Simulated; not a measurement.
# CoNi3N, PBE with spin-orbit coupling: a self-consistent calculation at fixed positions

Program: an electronic-structure code (development build), plane waves with its own PAW datasets. The cell is a known structure type with other elements put in, at an estimated volume. It was generated, and needn't be a real material.

## Input

Lengths are in Å, energies in eV and positions fractional. Keys for the starting density, mixing and convergence are left out.

```yaml
crystal:
  lattice:
    - [3.63399463, 0.0, 0.0]
    - [0.0, 3.63399463, 0.0]
    - [0.0, 0.0, 3.63399463]
  atoms:
    - { symbol: Co, position: [0.0, 0.0, 0.0], spin: 3, spin_axis: [0.0, 0.0, 1.0] }
    - { symbol: Ni, position: [0.0, 0.5, 0.5], spin: 2, spin_axis: [0.0, 0.0, 1.0] }
    - { symbol: Ni, position: [0.5, 0.0, 0.5], spin: 2, spin_axis: [0.0, 0.0, 1.0] }
    - { symbol: Ni, position: [0.5, 0.5, 0.0], spin: 2, spin_axis: [0.0, 0.0, 1.0] }
    - { symbol: "N", position: [0.5, 0.5, 0.5] }
kpoints:
  mp_grid: { grid: [5, 5, 5], shift: [0.0, 0.0, 0.0] }
magnetization:
  noncollinear: true
  spin_orbit: true
scf:
  occupations: { method: fermi_dirac }
hamiltonian:
  pseudopotentials: { kind: paw_fr }
  xc: pbe
basis:
  ecutwfc: 420
```

## Result

- Free energy: -23029.4962 eV per cell, -4605.8992 eV per atom (its zero depends on the PAW datasets)
- Energy extrapolated to zero smearing: -23029.3861 eV per cell
- Valence electrons: 76
- k-points at the start of the run: 18
- Spin: spinor wavefunctions
- Total spin moment of the cell: about (0.0, 0.0, 2.7) μB

Electrons near each atom are the smooth valence density's integral over a sphere (radii in Å: Co 1.39, Ni 1.38, N 1.02). The spheres may overlap, only waves up to 11 Å⁻¹ are summed, and the values aren't ionic charges. The spin moments are the program's own, under a smooth weight round each atom that overlaps its neighbours', so an atom can show some of a neighbour's spin and they needn't add up to the total.

| Atom | Electrons | Spin moment (x, y, z), μB |
|---|---|---|
| Co 1 | 16.69 | 0.00, 0.00, 1.81 |
| Ni 2 | 18.75 | 0.00, 0.00, 0.28 |
| Ni 3 | 18.75 | 0.00, 0.00, 0.28 |
| Ni 4 | 18.75 | 0.00, 0.00, 0.28 |
| N 5 | 5.42 | 0.00, 0.00, 0.11 |

Long-wave Fourier components of the smooth valence density, as its integral over the cell times exp(-iG·r), in electrons:

| h k l | d, Å | Re | Im |
|---|---|---|---|
| 0 0 1 | 3.634 | -4.76 | 0.00 |
| 0 1 0 | 3.634 | -4.76 | 0.00 |
| 1 0 0 | 3.634 | -4.76 | 0.00 |
| 0 1 1 | 2.570 | 1.83 | 0.00 |
| 0 1 -1 | 2.570 | 1.83 | 0.00 |
| 1 0 1 | 2.570 | 1.83 | 0.00 |
| 1 0 -1 | 2.570 | 1.83 | 0.00 |
| 1 1 0 | 2.570 | 1.83 | 0.00 |
| 1 -1 0 | 2.570 | 1.83 | 0.00 |
| 1 1 1 | 2.098 | 40.3 | 0.00 |
| 1 1 -1 | 2.098 | 40.3 | 0.00 |
| 1 -1 1 | 2.098 | 40.3 | 0.00 |
| 1 -1 -1 | 2.098 | 40.3 | 0.00 |
| 0 0 2 | 1.817 | 39.3 | 0.00 |

This state isn't known to be the ground state.
